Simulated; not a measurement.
# NdFe2Ge2, LDA: a self-consistent calculation at fixed positions

Program: an electronic-structure code (development build), plane waves with its own PAW datasets. The cell is a known structure type with other elements put in, at an estimated volume. It was generated, and needn't be a real material.

## Input

Lengths are in Å, energies in eV and positions fractional. Keys for the starting density, mixing and convergence are left out.

```yaml
crystal:
  lattice:
    - [0.0, 4.13187976, 0.0]
    - [4.13187976, 0.0, 0.0]
    - [2.06593938, 2.06593938, -5.15514955]
  atoms:
    - { symbol: Nd, position: [0.0, 0.0, 0.0] }
    - { symbol: Fe, position: [0.75, 0.25, 0.5] }
    - { symbol: Fe, position: [0.25, 0.75, 0.5] }
    - { symbol: Ge, position: [0.3755, 0.3755, 0.249] }
    - { symbol: Ge, position: [0.6245, 0.6245, 0.751] }
kpoints:
  mp_grid: { grid: [5, 5, 4], shift: [0.0, 0.0, 0.0] }
magnetization:
  spin_polarized: false
scf:
  occupations: { method: tetrahedron }
  lower_state_search: "off"
hamiltonian:
  pseudopotentials: { kind: paw }
  xc: lda
basis:
  ecutwfc: 420
```

## Result

- Free energy: -24415.6030 eV per cell, -4883.1206 eV per atom (its zero depends on the PAW datasets)
- Valence electrons: 74
- k-points at the start of the run: 33
- Spin: not polarised

Electrons near each atom are the smooth valence density's integral over a sphere (radii in Å: Nd 1.40, Fe 1.40, Ge 1.40). The spheres may overlap, only waves up to 11 Å⁻¹ are summed, and the values aren't ionic charges.

| Atom | Electrons |
|---|---|
| Nd 1 | 11.60 |
| Fe 2 | 15.75 |
| Fe 3 | 15.75 |
| Ge 4 | 13.27 |
| Ge 5 | 13.27 |

Long-wave Fourier components of the smooth valence density, as its integral over the cell times exp(-iG·r), in electrons:

| h k l | d, Å | Re | Im |
|---|---|---|---|
| 0 0 1 | 5.155 | -17.8 | 0.00 |
| 0 1 1 | 3.835 | -7.03 | 0.00 |
| 1 0 1 | 3.835 | -7.03 | 0.00 |
| 0 1 0 | 3.835 | -7.03 | 0.00 |
| 1 0 0 | 3.835 | -7.03 | 0.00 |
| 1 1 1 | 2.922 | 2.77 | 0.00 |
| 1 -1 0 | 2.922 | 2.77 | 0.00 |
| 0 1 2 | 2.642 | 18.0 | 0.00 |
| 0 1 -1 | 2.642 | 18.0 | 0.00 |
| 1 0 2 | 2.642 | 18.0 | 0.00 |
| 1 0 -1 | 2.642 | 18.0 | 0.00 |
| 0 0 2 | 2.578 | 8.16 | 0.00 |
| 1 1 2 | 2.542 | 25.7 | 0.00 |
| 1 1 0 | 2.542 | 25.7 | 0.00 |

This state isn't known to be the ground state.
